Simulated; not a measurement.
# F8Mg2Sr4Si2, r2SCAN: a self-consistent calculation at fixed positions

Program: an electronic-structure code (development build), plane waves with its own PAW datasets. The cell is a known structure type with other elements put in, at an estimated volume. It was generated, and needn't be a real material.

## Input

Lengths are in Å, energies in eV and positions fractional. Keys for the starting density, mixing and convergence are left out.

```yaml
crystal:
  lattice:
    - [7.774993, 0.0, 0.0]
    - [0.0, 6.078127, 0.0]
    - [0.003048, 0.0, 5.829859]
  atoms:
    - { symbol: F, position: [0.71678, 0.60026, 0.43548] }
    - { symbol: F, position: [0.21678, 0.39974, 0.93548] }
    - { symbol: F, position: [0.27791, 0.71452, 0.31204] }
    - { symbol: F, position: [0.77791, 0.28548, 0.81204] }
    - { symbol: Mg, position: [0.0, 0.18612, 0.0] }
    - { symbol: Mg, position: [0.5, 0.81388, 0.5] }
    - { symbol: F, position: [0.93827, 0.21182, 0.36245] }
    - { symbol: F, position: [0.43827, 0.78818, 0.86245] }
    - { symbol: F, position: [0.55832, 0.15553, 0.42645] }
    - { symbol: F, position: [0.05832, 0.84447, 0.92645] }
    - { symbol: Sr, position: [0.49469, 0.18565, 0.98922] }
    - { symbol: Sr, position: [0.99469, 0.81435, 0.48922] }
    - { symbol: Sr, position: [0.7499, 0.6718, 0.98468] }
    - { symbol: Sr, position: [0.2499, 0.3282, 0.48468] }
    - { symbol: Si, position: [0.24768, 0.68748, 0.00561] }
    - { symbol: Si, position: [0.74768, 0.31252, 0.50561] }
kpoints:
  mp_grid: { grid: [3, 3, 3], shift: [0.0, 0.0, 0.0] }
magnetization:
  spin_polarized: false
scf:
  occupations: { method: gaussian, width: 0.0332 }
  lower_state_search: "off"
hamiltonian:
  pseudopotentials: { kind: paw }
  xc: r2scan
basis:
  ecutwfc: 500
```

## Result

- Free energy: -25828.8037 eV per cell, -1614.3002 eV per atom (its zero depends on the PAW datasets)
- Energy extrapolated to zero smearing: -25828.8007 eV per cell
- Valence electrons: 124
- k-points at the start of the run: 10
- Spin: not polarised

Electrons near each atom are the smooth valence density's integral over a sphere (radii in Å: F 0.96, Mg 1.40, Sr 1.40, Si 1.40). The spheres may overlap, only waves up to 11 Å⁻¹ are summed, and the values aren't ionic charges.

| Atom | Electrons |
|---|---|
| F 1 | 6.80 |
| F 2 | 6.80 |
| F 3 | 6.81 |
| F 4 | 6.81 |
| Mg 5 | 9.00 |
| Mg 6 | 9.00 |
| F 7 | 6.80 |
| F 8 | 6.80 |
| F 9 | 6.79 |
| F 10 | 6.79 |
| Sr 11 | 8.11 |
| Sr 12 | 8.11 |
| Sr 13 | 8.10 |
| Sr 14 | 8.10 |
| Si 15 | 4.62 |
| Si 16 | 4.62 |

Long-wave Fourier components of the smooth valence density, as its integral over the cell times exp(-iG·r), in electrons:

| h k l | d, Å | Re | Im |
|---|---|---|---|
| 0 1 0 | 6.078 | 0.56 | 0.00 |
| 1 1 0 | 4.788 | 4.78 | -7.89 |
| 1 -1 0 | 4.788 | -4.78 | 7.89 |
| 1 0 1 | 4.665 | 6.78 | -6.41 |
| 1 0 -1 | 4.663 | 11.6 | -3.47 |
| 0 1 1 | 4.207 | 0.13 | -6.11 |
| 0 1 -1 | 4.207 | -0.13 | -6.11 |
| 2 0 0 | 3.888 | 7.36 | 0.23 |
| 1 1 1 | 3.701 | 4.36 | -0.17 |
| 1 -1 1 | 3.701 | 4.36 | -0.17 |
| 1 1 -1 | 3.700 | 2.27 | 1.15 |
| 1 -1 -1 | 3.700 | 2.27 | 1.15 |
| 2 1 0 | 3.275 | 32.2 | 0.77 |
| 2 -1 0 | 3.275 | 32.2 | 0.77 |

This state isn't known to be the ground state.
